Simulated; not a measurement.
# F2Eu2Cu2S2, PBE: a self-consistent calculation at fixed positions

Program: an electronic-structure code (development build), plane waves with its own PAW datasets. The cell matches entry 1528747 of the Crystallography Open Database, at 1.021 times its volume per atom.

## Input

Lengths are in Å, energies in eV and positions fractional. Keys for the starting density, mixing and convergence are left out.

```yaml
crystal:
  lattice:
    - [3.97593397, 0.0, 0.0]
    - [0.0, 3.97593397, 0.0]
    - [0.0, 0.0, 8.70094236]
  atoms:
    - { symbol: F, position: [0.25, 0.75, 0.5], spin: 0.0 }
    - { symbol: F, position: [0.75, 0.25, 0.5], spin: 0.0 }
    - { symbol: Eu, position: [0.25, 0.25, 0.1708], spin: 7.0 }
    - { symbol: Eu, position: [0.75, 0.75, 0.8292], spin: 7.0 }
    - { symbol: Cu, position: [0.25, 0.75, 0.0], spin: 1.0 }
    - { symbol: Cu, position: [0.75, 0.25, 0.0], spin: 1.0 }
    - { symbol: S, position: [0.25, 0.25, 0.6646], spin: 0.0 }
    - { symbol: S, position: [0.75, 0.75, 0.3354], spin: 0.0 }
kpoints:
  mp_grid: { grid: [5, 5, 2], shift: [0.0, 0.0, 0.5] }
magnetization:
  spin_polarized: true
scf:
  occupations: { method: fermi_dirac }
hamiltonian:
  pseudopotentials: { kind: paw }
  xc: pbe
basis:
  ecutwfc: 420
```

## Result

- Free energy: -34197.6822 eV per cell, -4274.7103 eV per atom (its zero depends on the PAW datasets)
- Energy extrapolated to zero smearing: -34197.5145 eV per cell
- Valence electrons: 98
- k-points at the start of the run: 6
- Spin: collinear
- Total spin moment of the cell: about 10.6 μB

Electrons near each atom are the smooth valence density's integral over a sphere (radii in Å: F 0.96, Eu 1.40, Cu 1.40, S 1.32). The spheres may overlap, only waves up to 11 Å⁻¹ are summed, and the values aren't ionic charges. The spin moments are the program's own, from other spheres that don't overlap.

| Atom | Electrons | Spin moment, μB |
|---|---|---|
| F 1 | 6.55 | -0.33 |
| F 2 | 6.55 | -0.33 |
| Eu 3 | 15.06 | 6.33 |
| Eu 4 | 15.06 | 6.33 |
| Cu 5 | 18.90 | -0.03 |
| Cu 6 | 18.90 | -0.03 |
| S 7 | 4.94 | -0.63 |
| S 8 | 4.94 | -0.63 |

Long-wave Fourier components of the smooth valence density, as its integral over the cell times exp(-iG·r), in electrons:

| h k l | d, Å | Re | Im |
|---|---|---|---|
| 0 0 1 | 8.701 | 32.3 | 0.00 |
| 0 0 2 | 4.351 | 28.3 | 0.00 |
| 0 1 1 | 3.616 | -13.8 | 0.00 |
| 0 1 -1 | 3.616 | 13.8 | 0.00 |
| 1 0 1 | 3.616 | -13.8 | 0.00 |
| 1 0 -1 | 3.616 | 13.8 | 0.00 |
| 0 1 2 | 2.935 | -20.2 | 0.00 |
| 0 1 -2 | 2.935 | 20.2 | 0.00 |
| 1 0 2 | 2.935 | -20.2 | 0.00 |
| 1 0 -2 | 2.935 | 20.2 | 0.00 |
| 0 0 3 | 2.900 | 4.00 | 0.00 |
| 1 1 0 | 2.811 | 16.1 | 0.00 |
| 1 -1 0 | 2.811 | -16.1 | 0.00 |
| 1 1 1 | 2.675 | 10.9 | 0.00 |

This state isn't known to be the ground state.
